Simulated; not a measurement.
# AuCo, PBEsol: a self-consistent calculation at fixed positions

Program: an electronic-structure code (development build), plane waves with its own PAW datasets. The cell is a known structure type with other elements put in, then strained and with its atoms displaced. It was generated, and needn't be a real material.

## Input

Lengths are in Å, energies in eV and positions fractional. Keys for the starting density, mixing and convergence are left out.

```yaml
crystal:
  lattice:
    - [-0.024257, 2.229198, 2.115572]
    - [2.205709, -0.007867, 2.099182]
    - [2.208427, 2.215526, -0.010585]
  atoms:
    - { symbol: Au, position: [0.483167, 0.520537, 0.489427] }
    - { symbol: Co, position: [0.018911, 0.980564, 0.97956] }
kpoints:
  mp_grid: { grid: [7, 7, 7], shift: [0.5, 0.5, 0.5] }
magnetization:
  spin_polarized: false
scf:
  occupations: { method: fermi_dirac }
  lower_state_search: "off"
hamiltonian:
  pseudopotentials: { kind: paw }
  xc: pbesol
basis:
  ecutwfc: 420
```

## Result

- Free energy: -18094.4673 eV per cell, -9047.2337 eV per atom (its zero depends on the PAW datasets)
- Energy extrapolated to zero smearing: -18094.4271 eV per cell
- Valence electrons: 36
- k-points at the start of the run: 172
- Spin: not polarised

Electrons near each atom are the smooth valence density's integral over a sphere (radii in Å: Au 1.40, Co 1.39). The spheres may overlap, only waves up to 11 Å⁻¹ are summed, and the values aren't ionic charges.

| Atom | Electrons |
|---|---|
| Au 1 | 19.27 |
| Co 2 | 19.18 |

Long-wave Fourier components of the smooth valence density, as its integral over the cell times exp(-iG·r), in electrons:

| h k l | d, Å | Re | Im |
|---|---|---|---|
| 1 0 0 | 2.543 | 1.65 | -2.42 |
| 0 0 1 | 2.522 | 1.64 | 0.82 |
| 0 1 0 | 2.517 | 1.72 | 2.66 |
| 1 1 1 | 2.506 | 1.65 | 1.08 |
| 1 0 1 | 2.226 | 18.7 | 1.52 |
| 0 1 1 | 2.219 | 18.4 | 2.08 |
| 1 1 0 | 2.112 | 17.7 | -0.14 |
| 1 -1 0 | 1.579 | 11.5 | -0.81 |
| 1 1 2 | 1.564 | 11.4 | 2.39 |
| 1 0 -1 | 1.540 | 11.1 | -1.64 |
| 2 1 1 | 1.534 | 11.3 | 0.69 |
| 0 1 -1 | 1.530 | 11.2 | -0.81 |
| 1 2 1 | 1.521 | 10.9 | 1.48 |
| 2 0 1 | 1.341 | 3.51 | -1.41 |

This state isn't known to be the ground state.
